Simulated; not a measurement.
# Ho4In2Ge4, PBEsol +U: a self-consistent calculation at fixed positions

Program: an electronic-structure code (development build), plane waves with its own PAW datasets. The cell matches entry 4000653 of the Crystallography Open Database, at 0.978 times its volume per atom.

## Input

Lengths are in Å, energies in eV and positions fractional. Keys for the starting density, mixing and convergence are left out.

```yaml
crystal:
  lattice:
    - [7.19169357, 0.0, 0.0]
    - [0.0, 7.19169357, 0.0]
    - [0.0, 0.0, 4.12313707]
  atoms:
    - { symbol: Ho, position: [0.17773, 0.67773, 0.5], spin: 4.0 }
    - { symbol: Ho, position: [0.32227, 0.17773, 0.5], spin: -4.0 }
    - { symbol: Ho, position: [0.82227, 0.32227, 0.5], spin: 4.0 }
    - { symbol: Ho, position: [0.67773, 0.82227, 0.5], spin: -4.0 }
    - { symbol: In, position: [0.0, 0.0, 0.0] }
    - { symbol: In, position: [0.5, 0.5, 0.0] }
    - { symbol: Ge, position: [0.37749, 0.87749, 0.0] }
    - { symbol: Ge, position: [0.12251, 0.37749, 0.0] }
    - { symbol: Ge, position: [0.62251, 0.12251, 0.0] }
    - { symbol: Ge, position: [0.87749, 0.62251, 0.0] }
kpoints:
  mp_grid: { grid: [3, 3, 5], shift: [0.0, 0.0, 0.0] }
magnetization:
  spin_polarized: true
scf:
  occupations: { method: cold, width: 0.115 }
hamiltonian:
  pseudopotentials: { kind: paw }
  xc: pbesol
  hubbard:
    projectors: all-electron-ortho-atomic
    sites: [{ species: Ho, l: f, u_eff: 5.14 }]
basis:
  ecutwfc: 420
```

## Result

- Free energy: -72900.9881 eV per cell, -7290.0988 eV per atom (its zero depends on the PAW datasets)
- Energy extrapolated to zero smearing: -72900.9870 eV per cell
- Valence electrons: 166
- k-points at the start of the run: 23 (the crystal's symmetry wasn't imposed)
- Spin: collinear
- Total spin moment of the cell: about 0.0 μB

Electrons near each atom are the smooth valence density's integral over a sphere (radii in Å: Ho 1.40, In 1.40, Ge 1.40). The spheres may overlap, only waves up to 11 Å⁻¹ are summed, and the values aren't ionic charges. The spin moments are the program's own, from other spheres that don't overlap.

| Atom | Electrons | Spin moment, μB |
|---|---|---|
| Ho 1 | 18.86 | 4.00 |
| Ho 2 | 18.86 | -4.00 |
| Ho 3 | 18.86 | 4.00 |
| Ho 4 | 18.86 | -4.00 |
| In 5 | 11.49 | 0.00 |
| In 6 | 11.49 | 0.00 |
| Ge 7 | 13.17 | 0.00 |
| Ge 8 | 13.17 | 0.00 |
| Ge 9 | 13.17 | 0.00 |
| Ge 10 | 13.17 | 0.00 |

Long-wave Fourier components of the smooth valence density, as its integral over the cell times exp(-iG·r), in electrons:

| h k l | d, Å | Re | Im |
|---|---|---|---|
| 1 1 0 | 5.085 | -17.4 | 0.00 |
| 1 -1 0 | 5.085 | -17.4 | 0.00 |
| 0 0 1 | 4.123 | -0.22 | 0.00 |
| 0 2 0 | 3.596 | -18.2 | 0.00 |
| 2 0 0 | 3.596 | -18.2 | 0.00 |
| 1 2 0 | 3.216 | -11.5 | 0.00 |
| 1 -2 0 | 3.216 | 11.5 | 0.00 |
| 2 1 0 | 3.216 | 11.5 | 0.00 |
| 2 -1 0 | 3.216 | -11.5 | 0.00 |
| 1 1 1 | 3.203 | 6.03 | 0.01 |
| 1 1 -1 | 3.203 | 6.03 | -0.01 |
| 1 -1 1 | 3.203 | 6.03 | -0.01 |
| 1 -1 -1 | 3.203 | 6.03 | 0.01 |
| 0 2 1 | 2.710 | 45.2 | 0.00 |

This state isn't known to be the ground state. An open f shell has many self-consistent states, and a run often ends in a higher one.
